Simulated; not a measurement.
# S9La5, a composed functional: a self-consistent calculation at fixed positions

Program: an electronic-structure code (development build), plane waves with its own PAW datasets. The system is an isolated atom, molecule or cluster in a periodic box.

## Input

Lengths are in Å, energies in eV and positions fractional. Keys for the starting density, mixing and convergence are left out.

```yaml
crystal:
  lattice:
    - [14.125721, 0.0, 0.0]
    - [0.0, 15.153862, 0.0]
    - [0.0, 0.0, 13.211176]
  atoms:
    - { symbol: S, position: [0.502839925, 0.499261608, 0.534249293] }
    - { symbol: La, position: [0.355295581, 0.3840356, 0.467176274] }
    - { symbol: La, position: [0.579004316, 0.589787631, 0.706900984] }
    - { symbol: La, position: [0.581807846, 0.345602451, 0.628279051] }
    - { symbol: S, position: [0.500630397, 0.74447552, 0.614571373] }
    - { symbol: S, position: [0.725877156, 0.460897601, 0.695402463] }
    - { symbol: La, position: [0.352872752, 0.626239135, 0.548527731] }
    - { symbol: La, position: [0.621465254, 0.545083419, 0.358274985] }
    - { symbol: S, position: [0.702742919, 0.388356368, 0.45250723] }
    - { symbol: S, position: [0.695908683, 0.632403996, 0.534723814] }
    - { symbol: S, position: [0.474403483, 0.429005038, 0.293099016] }
    - { symbol: S, position: [0.274122844, 0.538477783, 0.375995538] }
    - { symbol: S, position: [0.472462439, 0.672464738, 0.373656346] }
    - { symbol: S, position: [0.504456725, 0.25552448, 0.458032866] }
kpoints:
  mp_grid: { grid: [1, 1, 1], shift: [0.0, 0.0, 0.0] }
magnetization:
  spin_polarized: false
scf:
  occupations: { method: fermi_dirac }
  lower_state_search: "off"
hamiltonian:
  pseudopotentials: { kind: paw }
  xc: { exchange: { pbe: 0.42, slater: 0.58 }, correlation: pbe }
basis:
  ecutwfc: 420
```

## Result

- Free energy: -38425.3201 eV per cell, -2744.6657 eV per atom (its zero depends on the PAW datasets)
- Energy extrapolated to zero smearing: -38425.1047 eV per cell
- Valence electrons: 109
- k-points at the start of the run: 1
- Spin: not polarised

Electrons near each atom are the smooth valence density's integral over a sphere (radii in Å: S 1.32, La 1.40). The spheres may overlap, only waves up to 11 Å⁻¹ are summed, and the values aren't ionic charges.

| Atom | Electrons |
|---|---|
| S 1 | 5.32 |
| La 2 | 8.18 |
| La 3 | 8.19 |
| La 4 | 8.19 |
| S 5 | 5.10 |
| S 6 | 5.12 |
| La 7 | 8.18 |
| La 8 | 8.17 |
| S 9 | 5.03 |
| S 10 | 5.05 |
| S 11 | 5.06 |
| S 12 | 5.11 |
| S 13 | 5.04 |
| S 14 | 5.11 |

Long-wave Fourier components of the smooth valence density, as its integral over the cell times exp(-iG·r), in electrons:

| h k l | d, Å | Re | Im |
|---|---|---|---|
| 0 1 0 | 15.154 | -73.7 | 3.59 |
| 1 0 0 | 14.126 | -72.6 | 10.5 |
| 0 0 1 | 13.211 | -75.1 | 4.41 |
| 1 1 0 | 10.333 | 48.4 | -11.3 |
| 1 -1 0 | 10.333 | 42.1 | -5.91 |
| 0 1 1 | 9.958 | 43.9 | -1.09 |
| 0 1 -1 | 9.958 | 52.8 | -0.42 |
| 1 0 1 | 9.649 | 36.4 | -5.22 |
| 1 0 -1 | 9.649 | 61.8 | 1.10 |
| 1 1 1 | 8.139 | -17.0 | 3.41 |
| 1 1 -1 | 8.139 | -45.8 | -0.87 |
| 1 -1 1 | 8.139 | -20.5 | -0.90 |
| 1 -1 -1 | 8.139 | -32.1 | 4.01 |
| 0 2 0 | 7.577 | 14.3 | -4.45 |

This state isn't known to be the ground state.
